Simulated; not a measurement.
# Er2Cr4Ge4, PBE +U: a self-consistent calculation at fixed positions

Program: an electronic-structure code (development build), plane waves with its own PAW datasets. The cell is a known structure type with other elements put in, at an estimated volume. It was generated, and needn't be a real material.

## Input

Lengths are in Å, energies in eV and positions fractional. Keys for the starting density, mixing and convergence are left out.

```yaml
crystal:
  lattice:
    - [4.18768969, 0.0, 0.0]
    - [-2.09384434, 3.62664987, 0.0]
    - [0.0, 0.0, 13.16385021]
  atoms:
    - { symbol: Er, position: [0.0, 0.0, 0.0] }
    - { symbol: Er, position: [0.0, 0.0, 0.5] }
    - { symbol: Cr, position: [0.3333, 0.6667, 0.3219] }
    - { symbol: Cr, position: [0.3333, 0.6667, 0.8219] }
    - { symbol: Cr, position: [0.6667, 0.3333, 0.1781] }
    - { symbol: Cr, position: [0.6667, 0.3333, 0.6781] }
    - { symbol: Ge, position: [0.3333, 0.6667, 0.12925] }
    - { symbol: Ge, position: [0.3333, 0.6667, 0.62925] }
    - { symbol: Ge, position: [0.6667, 0.3333, 0.37075] }
    - { symbol: Ge, position: [0.6667, 0.3333, 0.87075] }
kpoints:
  mp_grid: { grid: [5, 5, 2], shift: [0.0, 0.0, 0.0] }
magnetization:
  spin_polarized: true
scf:
  occupations: { method: fermi_dirac }
hamiltonian:
  pseudopotentials: { kind: paw }
  xc: pbe
  hubbard:
    projectors: all-electron-ortho-atomic
    sites:
      - { species: Cr, l: d, u_eff: 3.95 }
      - { species: Er, l: f, u_eff: 4.9 }
basis:
  ecutwfc: 420
```

## Result

- Free energy: -54856.8214 eV per cell, -5485.6821 eV per atom (its zero depends on the PAW datasets)
- Energy extrapolated to zero smearing: -54856.7488 eV per cell
- Valence electrons: 156
- k-points at the start of the run: 26 (the crystal's symmetry wasn't imposed)
- Spin: collinear
- Total spin moment of the cell: about 20.6 μB

Electrons near each atom are the smooth valence density's integral over a sphere (radii in Å: Er 1.40, Cr 1.40, Ge 1.40). The spheres may overlap, only waves up to 11 Å⁻¹ are summed, and the values aren't ionic charges. The spin moments are the program's own, from other spheres that don't overlap.

| Atom | Electrons | Spin moment, μB |
|---|---|---|
| Er 1 | 19.75 | 2.87 |
| Er 2 | 19.75 | 2.87 |
| Cr 3 | 13.32 | 3.58 |
| Cr 4 | 13.32 | 3.58 |
| Cr 5 | 13.32 | 3.58 |
| Cr 6 | 13.32 | 3.58 |
| Ge 7 | 13.29 | -0.24 |
| Ge 8 | 13.29 | -0.24 |
| Ge 9 | 13.29 | -0.24 |
| Ge 10 | 13.29 | -0.24 |

Long-wave Fourier components of the smooth valence density, as its integral over the cell times exp(-iG·r), in electrons:

| h k l | d, Å | Re | Im |
|---|---|---|---|
| 0 0 2 | 6.582 | 5.21 | 0.00 |
| 0 1 0 | 3.627 | -10.4 | 0.00 |
| 1 0 0 | 3.627 | -10.4 | 0.00 |
| 1 -1 0 | 3.627 | -10.4 | 0.00 |
| 0 0 4 | 3.291 | -19.7 | 0.00 |
| 0 1 2 | 3.176 | 50.9 | 0.00 |
| 0 1 -2 | 3.176 | 34.5 | 0.00 |
| 1 0 2 | 3.176 | 34.5 | 0.00 |
| 1 0 -2 | 3.176 | 50.9 | 0.00 |
| 1 -1 2 | 3.176 | 51.0 | 0.00 |
| 1 -1 -2 | 3.176 | 34.6 | 0.00 |
| 0 1 4 | 2.437 | 69.2 | 0.00 |
| 0 1 -4 | 2.437 | 21.2 | 0.00 |
| 1 0 4 | 2.437 | 21.2 | 0.00 |

A later search on this cell and these settings reached a lower state, so the state above isn't the ground state. An open f shell has many self-consistent states, and a run often ends in a higher one.
